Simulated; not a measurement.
# Cr5Os4, BLYP with spin-orbit coupling: a self-consistent calculation at fixed positions

Program: an electronic-structure code (development build), plane waves with its own PAW datasets. The cell is a known structure type with other elements put in, at an estimated volume. It was generated, and needn't be a real material.

## Input

Lengths are in Å, energies in eV and positions fractional. Keys for the starting density, mixing and convergence are left out.

```yaml
crystal:
  lattice:
    - [0.0, 0.0, 2.937305]
    - [4.09437, -4.09437, 1.468653]
    - [4.09437, 4.09437, -1.468653]
  atoms:
    - { symbol: Cr, position: [0.38, 0.93, 0.69] }
    - { symbol: Cr, position: [0.31, 0.31, 0.93] }
    - { symbol: Cr, position: [0.62, 0.07, 0.31] }
    - { symbol: Cr, position: [0.69, 0.69, 0.07] }
    - { symbol: Cr, position: [0.0, 0.0, 0.0] }
    - { symbol: Os, position: [0.28, 0.78, 0.34] }
    - { symbol: Os, position: [0.06, 0.66, 0.78] }
    - { symbol: Os, position: [0.72, 0.22, 0.66] }
    - { symbol: Os, position: [0.94, 0.34, 0.22] }
kpoints:
  mp_grid: { grid: [6, 3, 3], shift: [0.5, 0.5, 0.5] }
magnetization:
  noncollinear: true
  spin_orbit: true
scf:
  occupations: { method: fermi_dirac }
hamiltonian:
  pseudopotentials: { kind: paw_fr }
  xc: blyp
basis:
  ecutwfc: 420
```

## Result

- Free energy: -62662.0957 eV per cell, -6962.4551 eV per atom (its zero depends on the PAW datasets)
- Energy extrapolated to zero smearing: -62661.9745 eV per cell
- Valence electrons: 134
- k-points at the start of the run: 27
- Spin: spinor wavefunctions, with every site's spin moment under 0.01 μB

Electrons near each atom are the smooth valence density's integral over a sphere (radii in Å: Cr 1.40, Os 1.40). The spheres may overlap, only waves up to 11 Å⁻¹ are summed, and the values aren't ionic charges.

| Atom | Electrons |
|---|---|
| Cr 1 | 15.79 |
| Cr 2 | 15.79 |
| Cr 3 | 15.79 |
| Cr 4 | 15.79 |
| Cr 5 | 15.48 |
| Os 6 | 16.00 |
| Os 7 | 16.00 |
| Os 8 | 16.00 |
| Os 9 | 16.00 |

Long-wave Fourier components of the smooth valence density, as its integral over the cell times exp(-iG·r), in electrons:

| h k l | d, Å | Re | Im |
|---|---|---|---|
| 0 0 1 | 5.790 | 16.4 | 0.00 |
| 0 1 0 | 5.790 | 16.4 | 0.00 |
| 0 1 1 | 4.094 | -8.39 | 0.00 |
| 0 1 -1 | 4.094 | -8.39 | 0.00 |
| 0 0 2 | 2.895 | -16.3 | 0.00 |
| 0 2 0 | 2.895 | -16.3 | 0.00 |
| 1 0 0 | 2.765 | 1.72 | 0.00 |
| 1 0 -1 | 2.765 | 1.72 | 0.00 |
| 1 1 0 | 2.765 | 1.72 | 0.00 |
| 1 1 -1 | 2.765 | 1.72 | 0.00 |
| 0 1 2 | 2.590 | -1.72 | 0.00 |
| 0 2 1 | 2.590 | 1.04 | 0.00 |
| 0 1 -2 | 2.590 | 1.04 | 0.00 |
| 0 2 -1 | 2.590 | -1.72 | 0.00 |

This state isn't known to be the ground state.
